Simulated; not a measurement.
# MoK3F6, LDA with spin-orbit coupling: a self-consistent calculation at fixed positions

Program: an electronic-structure code (development build), plane waves with its own PAW datasets. The cell is a known structure type with other elements put in, then strained and with its atoms displaced. It was generated, and needn't be a real material.

## Input

Lengths are in Å, energies in eV and positions fractional. Keys for the starting density, mixing and convergence are left out.

```yaml
crystal:
  lattice:
    - [-0.004235, 4.431193, 4.425379]
    - [4.431185, -0.015332, 4.436476]
    - [4.417354, 4.428459, -0.001501]
  atoms:
    - { symbol: Mo, position: [0.013501, 0.996915, 0.994594] }
    - { symbol: K, position: [0.243923, 0.246767, 0.258869] }
    - { symbol: K, position: [0.755861, 0.746494, 0.751468] }
    - { symbol: K, position: [0.49437, 0.5025, 0.503782] }
    - { symbol: F, position: [0.792014, 0.204906, 0.204028] }
    - { symbol: F, position: [0.204763, 0.790895, 0.203534] }
    - { symbol: F, position: [0.20452, 0.794778, 0.801377] }
    - { symbol: F, position: [0.79951, 0.201899, 0.799663] }
    - { symbol: F, position: [0.214724, 0.196206, 0.796535] }
    - { symbol: F, position: [0.805217, 0.79513, 0.193878] }
kpoints:
  mp_grid: { grid: [4, 4, 4], shift: [0.0, 0.5, 0.5] }
magnetization:
  noncollinear: true
  spin_orbit: true
scf:
  occupations: { method: fermi_dirac }
hamiltonian:
  pseudopotentials: { kind: paw_fr }
  xc: lda
basis:
  ecutwfc: 420
```

## Result

- Free energy: -14099.6552 eV per cell, -1409.9655 eV per atom (its zero depends on the PAW datasets)
- Energy extrapolated to zero smearing: -14099.4820 eV per cell
- Valence electrons: 83
- k-points at the start of the run: 32
- Spin: spinor wavefunctions, with every site's spin moment under 0.01 μB

Electrons near each atom are the smooth valence density's integral over a sphere (radii in Å: Mo 1.40, K 1.40, F 0.96). The spheres may overlap, only waves up to 11 Å⁻¹ are summed, and the values aren't ionic charges.

| Atom | Electrons |
|---|---|
| Mo 1 | 15.43 |
| K 2 | 7.80 |
| K 3 | 7.80 |
| K 4 | 7.88 |
| F 5 | 6.77 |
| F 6 | 6.82 |
| F 7 | 6.84 |
| F 8 | 6.79 |
| F 9 | 6.82 |
| F 10 | 6.79 |

Long-wave Fourier components of the smooth valence density, as its integral over the cell times exp(-iG·r), in electrons:

| h k l | d, Å | Re | Im |
|---|---|---|---|
| 0 1 0 | 5.133 | 15.1 | 0.49 |
| 1 0 0 | 5.116 | 15.4 | -1.35 |
| 0 0 1 | 5.112 | 15.5 | 0.53 |
| 1 1 1 | 5.109 | 15.3 | -0.35 |
| 1 0 1 | 4.438 | 18.5 | -0.26 |
| 1 1 0 | 4.432 | 18.5 | -0.18 |
| 0 1 1 | 4.426 | 18.4 | 1.47 |
| 1 -1 0 | 3.140 | 15.9 | -1.53 |
| 0 1 -1 | 3.140 | 16.4 | 0.41 |
| 1 2 1 | 3.135 | 16.2 | -0.02 |
| 2 1 1 | 3.131 | 16.1 | -0.02 |
| 1 0 -1 | 3.128 | 16.2 | 0.28 |
| 1 1 2 | 3.127 | 16.5 | 0.00 |
| 1 -1 1 | 2.680 | 0.60 | -0.48 |

A later search on this cell and these settings reached a lower state, so the state above isn't the ground state.
